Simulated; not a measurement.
# Bi4S3, PBE: a self-consistent calculation at fixed positions

Program: an electronic-structure code (development build), plane waves with its own PAW datasets. The cell is strained, with displaced atoms. It was generated, and needn't be a real material.

## Input

Lengths are in Å, energies in eV and positions fractional. Keys for the starting density, mixing and convergence are left out.

```yaml
crystal:
  lattice:
    - [1.924364, 3.505557, 0.010826]
    - [-2.201278, 3.665434, 0.0645]
    - [-0.07665, -2.253435, 13.212019]
  atoms:
    - { symbol: Bi, position: [0.195053, 0.120876, 0.436258] }
    - { symbol: Bi, position: [0.870293, 0.876333, 0.558461] }
    - { symbol: Bi, position: [0.254815, 0.261821, 0.861581] }
    - { symbol: Bi, position: [0.709953, 0.699631, 0.145082] }
    - { symbol: S, position: [0.057883, 0.962583, 0.011504] }
    - { symbol: S, position: [0.499431, 0.475633, 0.268509] }
    - { symbol: S, position: [0.614611, 0.593046, 0.728945] }
kpoints:
  mp_grid: { grid: [5, 5, 2], shift: [0.5, 0.0, 0.5] }
magnetization:
  spin_polarized: false
scf:
  occupations: { method: gaussian, width: 0.0375 }
  lower_state_search: "off"
hamiltonian:
  pseudopotentials: { kind: paw }
  xc: pbe
basis:
  ecutwfc: 420
```

## Result

- Free energy: -52292.3277 eV per cell, -7470.3325 eV per atom (its zero depends on the PAW datasets)
- Energy extrapolated to zero smearing: -52292.3262 eV per cell
- Valence electrons: 78
- k-points at the start of the run: 25
- Spin: not polarised

Electrons near each atom are the smooth valence density's integral over a sphere (radii in Å: Bi 1.40, S 1.32). The spheres may overlap, only waves up to 11 Å⁻¹ are summed, and the values aren't ionic charges.

| Atom | Electrons |
|---|---|
| Bi 1 | 12.94 |
| Bi 2 | 12.94 |
| Bi 3 | 12.58 |
| Bi 4 | 12.71 |
| S 5 | 5.21 |
| S 6 | 5.25 |
| S 7 | 5.12 |

Long-wave Fourier components of the smooth valence density, as its integral over the cell times exp(-iG·r), in electrons:

| h k l | d, Å | Re | Im |
|---|---|---|---|
| 0 0 1 | 13.232 | -4.36 | -1.25 |
| 0 0 2 | 6.616 | 8.33 | -0.08 |
| 0 0 3 | 4.411 | -20.7 | -0.08 |
| 0 1 0 | 3.687 | 7.12 | 1.91 |
| 0 1 -1 | 3.609 | -17.5 | -1.92 |
| 1 1 -1 | 3.556 | 3.45 | -1.16 |
| 1 1 0 | 3.532 | -13.3 | -6.21 |
| 0 1 1 | 3.497 | -3.76 | 1.61 |
| 1 0 0 | 3.438 | 4.15 | -1.21 |
| 1 0 -1 | 3.410 | -12.2 | -3.27 |
| 1 1 -2 | 3.344 | -5.41 | 7.71 |
| 0 0 4 | 3.308 | -6.60 | 0.65 |
| 0 1 -2 | 3.308 | -7.30 | -2.60 |
| 1 1 1 | 3.285 | -11.2 | -5.01 |

This state isn't known to be the ground state.
